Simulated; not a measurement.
# Lu, a composed functional: a self-consistent calculation at fixed positions

Program: an electronic-structure code (development build), plane waves with its own PAW datasets. The cell is a known structure type with other elements put in, at an estimated volume. It was generated, and needn't be a real material.

## Input

Lengths are in Å, energies in eV and positions fractional. Keys for the starting density, mixing and convergence are left out.

```yaml
crystal:
  lattice:
    - [0.0, 2.400415, 2.400415]
    - [2.400415, 0.0, 2.400415]
    - [2.400415, 2.400415, 0.0]
  atoms:
    - { symbol: Lu, position: [0.0, 0.0, 0.0] }
kpoints:
  mp_grid: { grid: [4, 4, 4], shift: [0, 0, 0] }
magnetization:
  spin_polarized: false
scf:
  occupations: { method: fermi_dirac, width: 0.0555 }
hamiltonian:
  pseudopotentials: { kind: paw }
  xc: { exchange: pbesol, correlation: pbesol, exx: { coeff: 0.051 } }
basis:
  ecutwfc: 420
```

## Result

The hybrid ran on the mesh above. Its free energy and density were then corrected to a 6×6×6 mesh, by adding the change that a PBEsol run showed between the two meshes.

- Free energy: -14617.7876 eV per cell, -14617.7876 eV per atom (its zero depends on the PAW datasets)
- Valence electrons: 25
- k-points at the start of the run: 8
- Spin: not polarised

Electrons near each atom are the smooth valence density's integral over a sphere (radii in Å: Lu 1.40). The spheres may overlap, only waves up to 11 Å⁻¹ are summed, and the values aren't ionic charges.

| Atom | Electrons |
|---|---|
| Lu 1 | 22.91 |

Long-wave Fourier components of the smooth valence density, as its integral over the cell times exp(-iG·r), in electrons:

| h k l | d, Å | Re | Im |
|---|---|---|---|
| 0 0 1 | 2.772 | 16.3 | 0.00 |
| 0 1 0 | 2.772 | 16.3 | 0.00 |
| 1 0 0 | 2.772 | 16.3 | 0.00 |
| 1 1 1 | 2.772 | 16.3 | 0.00 |
| 0 1 1 | 2.400 | 14.8 | 0.00 |
| 1 0 1 | 2.400 | 14.8 | 0.00 |
| 1 1 0 | 2.400 | 14.8 | 0.00 |
| 0 1 -1 | 1.697 | 10.4 | 0.00 |
| 1 0 -1 | 1.697 | 10.4 | 0.00 |
| 1 1 2 | 1.697 | 10.4 | 0.00 |
| 1 2 1 | 1.697 | 10.4 | 0.00 |
| 1 -1 0 | 1.697 | 10.4 | 0.00 |
| 2 1 1 | 1.697 | 10.4 | 0.00 |
| 0 1 2 | 1.448 | 8.04 | 0.00 |

This state isn't known to be the ground state.
